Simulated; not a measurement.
# K2Sb2Mn2, HSE06: a self-consistent calculation at fixed positions

Program: an electronic-structure code (development build), plane waves with its own PAW datasets. The cell matches entry 1521901 of the Crystallography Open Database, at 0.986 times its volume per atom.

## Input

Lengths are in Å, energies in eV and positions fractional. Keys for the starting density, mixing and convergence are left out.

```yaml
crystal:
  lattice:
    - [4.60728601, 0.0, 0.0]
    - [0.0, 4.60728601, 0.0]
    - [0.0, 0.0, 8.08290553]
  atoms:
    - { symbol: K, position: [0.0, 0.5, 0.656], spin: 0.0 }
    - { symbol: K, position: [0.5, 0.0, 0.344], spin: 0.0 }
    - { symbol: Sb, position: [0.0, 0.5, 0.196], spin: 0.0 }
    - { symbol: Sb, position: [0.5, 0.0, 0.804], spin: 0.0 }
    - { symbol: Mn, position: [0.0, 0.0, 0.0], spin: 4.5 }
    - { symbol: Mn, position: [0.5, 0.5, 0.0], spin: -4.5 }
kpoints:
  mp_grid: { grid: [4, 4, 3], shift: [0, 0, 0] }
magnetization:
  spin_polarized: true
scf:
  occupations: { method: fermi_dirac }
hamiltonian:
  pseudopotentials: { kind: paw }
  xc: hse06
basis:
  ecutwfc: 420
```

## Result

- Free energy: -23854.2364 eV per cell, -3975.7061 eV per atom (its zero depends on the PAW datasets)
- Energy extrapolated to zero smearing: -23854.2364 eV per cell
- Valence electrons: 78
- k-points at the start of the run: 12
- Spin: collinear
- Total spin moment of the cell: about 0.0 μB

Electrons near each atom are the smooth valence density's integral over a sphere (radii in Å: K 1.40, Sb 1.40, Mn 1.40). The spheres may overlap, only waves up to 11 Å⁻¹ are summed, and the values aren't ionic charges. The spin moments are the program's own, from other spheres that don't overlap.

| Atom | Electrons | Spin moment, μB |
|---|---|---|
| K 1 | 7.86 | 0.00 |
| K 2 | 7.86 | 0.00 |
| Sb 3 | 13.30 | 0.00 |
| Sb 4 | 13.30 | 0.00 |
| Mn 5 | 13.94 | 4.42 |
| Mn 6 | 13.94 | -4.42 |

Long-wave Fourier components of the smooth valence density, as its integral over the cell times exp(-iG·r), in electrons:

| h k l | d, Å | Re | Im |
|---|---|---|---|
| 0 0 1 | 8.083 | 28.4 | 0.00 |
| 0 0 2 | 4.042 | 1.72 | 0.00 |
| 0 1 1 | 4.003 | 0.00 | 10.4 |
| 0 1 -1 | 4.003 | 0.00 | -10.4 |
| 1 0 1 | 4.003 | 0.00 | -10.4 |
| 1 0 -1 | 4.003 | 0.00 | 10.4 |
| 1 1 0 | 3.258 | -8.37 | 0.00 |
| 1 -1 0 | 3.258 | -8.37 | 0.00 |
| 0 1 2 | 3.038 | 0.00 | 20.7 |
| 0 1 -2 | 3.038 | 0.00 | -20.7 |
| 1 0 2 | 3.038 | 0.00 | -20.7 |
| 1 0 -2 | 3.038 | 0.00 | 20.7 |
| 1 1 1 | 3.022 | 20.4 | 0.00 |
| 1 1 -1 | 3.022 | 20.4 | 0.00 |

This state isn't known to be the ground state.
